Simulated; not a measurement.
# Cs2Br6Se4, a composed functional: a self-consistent calculation at fixed positions

Program: an electronic-structure code (development build), plane waves with its own PAW datasets. The cell is a known structure type with other elements put in, at an estimated volume. It was generated, and needn't be a real material.

## Input

Lengths are in Å, energies in eV and positions fractional. Keys for the starting density, mixing and convergence are left out.

```yaml
crystal:
  lattice:
    - [0.0, 4.720143, 0.0]
    - [8.897166, -2.360071, 0.0]
    - [3.717232, 0.0, -8.925683]
  atoms:
    - { symbol: Cs, position: [0.1369, 0.2738, 0.9542] }
    - { symbol: Cs, position: [0.8631, 0.7262, 0.0458] }
    - { symbol: Br, position: [0.5903, 0.1806, 0.3615] }
    - { symbol: Br, position: [0.4097, 0.8194, 0.6385] }
    - { symbol: Se, position: [0.522, 0.044, 0.7704] }
    - { symbol: Se, position: [0.478, 0.956, 0.2296] }
    - { symbol: Br, position: [0.0566, 0.1132, 0.6005] }
    - { symbol: Br, position: [0.9434, 0.8868, 0.3995] }
    - { symbol: Se, position: [0.1945, 0.389, 0.3152] }
    - { symbol: Se, position: [0.8055, 0.611, 0.6848] }
    - { symbol: Br, position: [0.6891, 0.3782, 0.5585] }
    - { symbol: Br, position: [0.3109, 0.6218, 0.4415] }
kpoints:
  mp_grid: { grid: [4, 3, 2], shift: [0.0, 0.5, 0.0] }
magnetization:
  spin_polarized: false
scf:
  occupations: { method: fermi_dirac }
  lower_state_search: "off"
hamiltonian:
  pseudopotentials: { kind: paw }
  xc:
    exchange: { pbe: { weight: 1.0, kappa: 0.92, mu: 0.1782 } }
    correlation: lyp
basis:
  ecutwfc: 420
```

## Result

- Free energy: -49616.4018 eV per cell, -4134.7001 eV per atom (its zero depends on the PAW datasets)
- Energy extrapolated to zero smearing: -49616.2094 eV per cell
- Valence electrons: 124
- k-points at the start of the run: 14
- Spin: not polarised

Electrons near each atom are the smooth valence density's integral over a sphere (radii in Å: Cs 1.40, Br 1.40, Se 1.40). The spheres may overlap, only waves up to 11 Å⁻¹ are summed, and the values aren't ionic charges.

| Atom | Electrons |
|---|---|
| Cs 1 | 6.66 |
| Cs 2 | 6.66 |
| Br 3 | 5.94 |
| Br 4 | 5.94 |
| Se 5 | 14.74 |
| Se 6 | 14.74 |
| Br 7 | 5.95 |
| Br 8 | 5.95 |
| Se 9 | 14.71 |
| Se 10 | 14.71 |
| Br 11 | 5.95 |
| Br 12 | 5.95 |

Long-wave Fourier components of the smooth valence density, as its integral over the cell times exp(-iG·r), in electrons:

| h k l | d, Å | Re | Im |
|---|---|---|---|
| 0 0 1 | 8.926 | -23.7 | 0.00 |
| 0 1 0 | 8.213 | 9.31 | 0.00 |
| 0 1 1 | 7.695 | 2.08 | 0.00 |
| 0 1 -1 | 5.139 | 14.1 | 0.00 |
| 0 1 2 | 4.764 | 2.49 | 0.00 |
| 1 -1 0 | 4.537 | -12.9 | 0.00 |
| 1 0 0 | 4.537 | -12.9 | 0.00 |
| 0 0 2 | 4.463 | -26.8 | 0.00 |
| 0 2 1 | 4.434 | 27.2 | 0.00 |
| 1 0 1 | 4.230 | -20.7 | 0.00 |
| 1 -1 -1 | 4.230 | -20.7 | 0.00 |
| 0 2 0 | 4.107 | 13.2 | 0.00 |
| 1 0 -1 | 3.881 | 20.7 | 0.00 |
| 1 -1 1 | 3.881 | 20.7 | 0.00 |

This state isn't known to be the ground state.
